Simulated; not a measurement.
# TlS2Ni2, a composed functional +U: a self-consistent calculation at fixed positions

Program: an electronic-structure code (development build), plane waves with its own PAW datasets. The cell is a known structure type with other elements put in, at an estimated volume. It was generated, and needn't be a real material.

## Input

Lengths are in Å, energies in eV and positions fractional. Keys for the starting density, mixing and convergence are left out.

```yaml
crystal:
  lattice:
    - [0.0, 3.753528, 0.0]
    - [3.753528, 0.0, 0.0]
    - [1.876764, 1.876764, -6.583467]
  atoms:
    - { symbol: Tl, position: [0.0, 0.0, 0.0] }
    - { symbol: S, position: [0.3537, 0.3537, 0.2926] }
    - { symbol: S, position: [0.6463, 0.6463, 0.7074] }
    - { symbol: Ni, position: [0.75, 0.25, 0.5] }
    - { symbol: Ni, position: [0.25, 0.75, 0.5] }
kpoints:
  mp_grid: { grid: [5, 5, 3], shift: [0.5, 0.5, 0.0] }
magnetization:
  spin_polarized: false
scf:
  occupations: { method: fermi_dirac, width: 0.0256 }
  lower_state_search: "off"
hamiltonian:
  pseudopotentials: { kind: paw }
  xc: { exchange: r2scan, correlation: pbe }
  hubbard:
    projectors: all-electron-ortho-atomic
    sites: [{ species: Ni, l: d, u_eff: 1.89 }]
basis:
  ecutwfc: 500
```

## Result

- Free energy: -24957.5983 eV per cell, -4991.5197 eV per atom (its zero depends on the PAW datasets)
- Energy extrapolated to zero smearing: -24957.5885 eV per cell
- Valence electrons: 61
- k-points at the start of the run: 24
- Spin: not polarised

Electrons near each atom are the smooth valence density's integral over a sphere (radii in Å: Tl 1.40, S 1.32, Ni 1.38). The spheres may overlap, only waves up to 11 Å⁻¹ are summed, and the values aren't ionic charges.

| Atom | Electrons |
|---|---|
| Tl 1 | 11.16 |
| S 2 | 5.41 |
| S 3 | 5.41 |
| Ni 4 | 17.86 |
| Ni 5 | 17.86 |

Eigenvalues of the Hubbard occupation matrices (for one spin):

- Ni 4 3d: 0.83 0.83 0.89 0.94 0.95
- Ni 5 3d: 0.83 0.83 0.89 0.94 0.95

Long-wave Fourier components of the smooth valence density, as its integral over the cell times exp(-iG·r), in electrons:

| h k l | d, Å | Re | Im |
|---|---|---|---|
| 0 0 1 | 6.583 | -25.2 | 0.00 |
| 0 1 0 | 3.610 | 4.06 | 0.00 |
| 0 1 1 | 3.610 | 4.07 | 0.00 |
| 1 0 0 | 3.610 | 4.06 | 0.00 |
| 1 0 1 | 3.610 | 4.07 | 0.00 |
| 0 0 2 | 3.292 | 30.8 | 0.00 |
| 0 1 2 | 2.853 | 10.9 | 0.00 |
| 0 1 -1 | 2.853 | 10.9 | 0.00 |
| 1 0 2 | 2.853 | 10.9 | 0.00 |
| 1 0 -1 | 2.853 | 10.9 | 0.00 |
| 1 1 1 | 2.654 | -15.5 | 0.00 |
| 1 -1 0 | 2.654 | -15.5 | 0.00 |
| 1 1 0 | 2.462 | 29.1 | 0.00 |
| 1 1 2 | 2.462 | 29.1 | 0.00 |

This state isn't known to be the ground state.
